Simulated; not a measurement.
# Se4CrNb2, PBE: a self-consistent calculation at fixed positions

Program: an electronic-structure code (development build), plane waves with its own PAW datasets. The cell is strained, with displaced atoms. It was generated, and needn't be a real material.

## Input

Lengths are in Å, energies in eV and positions fractional. Keys for the starting density, mixing and convergence are left out.

```yaml
crystal:
  lattice:
    - [0.015562, 3.597618, -0.018942]
    - [4.041259, -1.810942, 5.638079]
    - [3.113823, 0.043495, -5.640046]
  atoms:
    - { symbol: Se, position: [0.61446, 0.245254, 0.960513] }
    - { symbol: Se, position: [0.377163, 0.744562, 0.065722] }
    - { symbol: Cr, position: [0.008684, 0.003747, 0.978469] }
    - { symbol: Se, position: [0.903761, 0.812864, 0.566006] }
    - { symbol: Se, position: [0.150423, 0.197917, 0.466248] }
    - { symbol: Nb, position: [0.254823, 0.516428, 0.302278] }
    - { symbol: Nb, position: [0.757328, 0.490169, 0.673026] }
kpoints:
  mp_grid: { grid: [5, 3, 3], shift: [0.0, 0.0, 0.5] }
magnetization:
  spin_polarized: false
scf:
  occupations: { method: fermi_dirac, width: 0.0615 }
  lower_state_search: "off"
hamiltonian:
  pseudopotentials: { kind: paw }
  xc: pbe
basis:
  ecutwfc: 420
```

## Result

- Free energy: -34361.9186 eV per cell, -4908.8455 eV per atom (its zero depends on the PAW datasets)
- Energy extrapolated to zero smearing: -34361.8670 eV per cell
- Valence electrons: 104
- k-points at the start of the run: 23
- Spin: not polarised

Electrons near each atom are the smooth valence density's integral over a sphere (radii in Å: Se 1.40, Cr 1.40, Nb 1.40). The spheres may overlap, only waves up to 11 Å⁻¹ are summed, and the values aren't ionic charges.

| Atom | Electrons |
|---|---|
| Se 1 | 15.10 |
| Se 2 | 15.00 |
| Cr 3 | 13.23 |
| Se 4 | 15.16 |
| Se 5 | 15.08 |
| Nb 6 | 11.19 |
| Nb 7 | 11.22 |

Long-wave Fourier components of the smooth valence density, as its integral over the cell times exp(-iG·r), in electrons:

| h k l | d, Å | Re | Im |
|---|---|---|---|
| 0 1 0 | 6.265 | 0.91 | -0.20 |
| 0 0 1 | 5.821 | 3.64 | 1.53 |
| 0 1 -1 | 5.635 | 8.33 | -3.74 |
| 0 1 1 | 3.570 | 10.7 | 3.26 |
| 1 0 0 | 3.460 | 9.52 | -3.88 |
| 1 -1 0 | 3.455 | 14.0 | -3.11 |
| 0 2 -1 | 3.442 | 5.84 | -3.95 |
| 0 1 -2 | 3.219 | 0.22 | -8.52 |
| 1 -1 1 | 3.158 | -1.83 | 6.52 |
| 0 2 0 | 3.133 | -15.6 | -1.36 |
| 1 0 -1 | 3.123 | 1.34 | -3.78 |
| 0 0 2 | 2.910 | 33.5 | -5.16 |
| 1 0 1 | 2.845 | -39.8 | 6.39 |
| 0 2 -2 | 2.817 | -37.6 | -7.46 |

This state isn't known to be the ground state.
